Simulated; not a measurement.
# Nb4C4, PBE: a self-consistent calculation at fixed positions

Program: an electronic-structure code (development build), plane waves with its own PAW datasets. The cell is strained, with displaced atoms. It was generated, and needn't be a real material.

## Input

Lengths are in Å, energies in eV and positions fractional. Keys for the starting density, mixing and convergence are left out.

```yaml
crystal:
  lattice:
    - [-2.159849, 2.129491, 4.257079]
    - [2.150512, -2.145413, 4.260372]
    - [2.149264, 2.131536, -0.006315]
  atoms:
    - { symbol: Nb, position: [0.009241, 0.038299, 0.999316] }
    - { symbol: Nb, position: [0.001336, 0.501454, 0.520818] }
    - { symbol: Nb, position: [0.521907, 0.986345, 0.442045] }
    - { symbol: Nb, position: [0.509772, 0.480356, 0.017879] }
    - { symbol: C, position: [0.240104, 0.243872, 0.056733] }
    - { symbol: C, position: [0.250404, 0.718292, 0.461219] }
    - { symbol: C, position: [0.760709, 0.222669, 0.483522] }
    - { symbol: C, position: [0.746761, 0.741448, 0.995878] }
kpoints:
  mp_grid: { grid: [4, 4, 6], shift: [0.5, 0.0, 0.0] }
magnetization:
  spin_polarized: false
scf:
  occupations: { method: fermi_dirac, width: 0.0214 }
  lower_state_search: "off"
hamiltonian:
  pseudopotentials: { kind: paw }
  xc: pbe
basis:
  ecutwfc: 420
```

## Result

- Free energy: -19213.1544 eV per cell, -2401.6443 eV per atom (its zero depends on the PAW datasets)
- Energy extrapolated to zero smearing: -19213.1525 eV per cell
- Valence electrons: 68
- k-points at the start of the run: 48
- Spin: not polarised

Electrons near each atom are the smooth valence density's integral over a sphere (radii in Å: Nb 1.40, C 1.06). The spheres may overlap, only waves up to 11 Å⁻¹ are summed, and the values aren't ionic charges.

| Atom | Electrons |
|---|---|
| Nb 1 | 12.49 |
| Nb 2 | 12.35 |
| Nb 3 | 12.35 |
| Nb 4 | 12.25 |
| C 5 | 4.46 |
| C 6 | 4.18 |
| C 7 | 4.42 |
| C 8 | 4.28 |

Long-wave Fourier components of the smooth valence density, as its integral over the cell times exp(-iG·r), in electrons:

| h k l | d, Å | Re | Im |
|---|---|---|---|
| 0 1 0 | 4.946 | -0.40 | -2.70 |
| 1 0 0 | 4.941 | 0.47 | 1.33 |
| 1 1 0 | 4.259 | -0.47 | -1.12 |
| 1 -1 0 | 3.035 | 0.06 | 2.64 |
| 0 0 1 | 3.027 | 0.43 | -4.04 |
| 1 0 -1 | 2.592 | 0.36 | -4.04 |
| 0 1 1 | 2.587 | -0.12 | -4.53 |
| 0 1 -1 | 2.577 | 0.69 | -0.30 |
| 1 2 0 | 2.573 | -1.01 | -4.44 |
| 2 1 0 | 2.571 | -0.27 | -2.89 |
| 1 0 1 | 2.571 | -1.12 | 2.77 |
| 0 2 0 | 2.473 | 13.1 | -2.16 |
| 1 1 -1 | 2.472 | 13.0 | -3.12 |
| 2 0 0 | 2.470 | 13.4 | -2.89 |

This state isn't known to be the ground state.
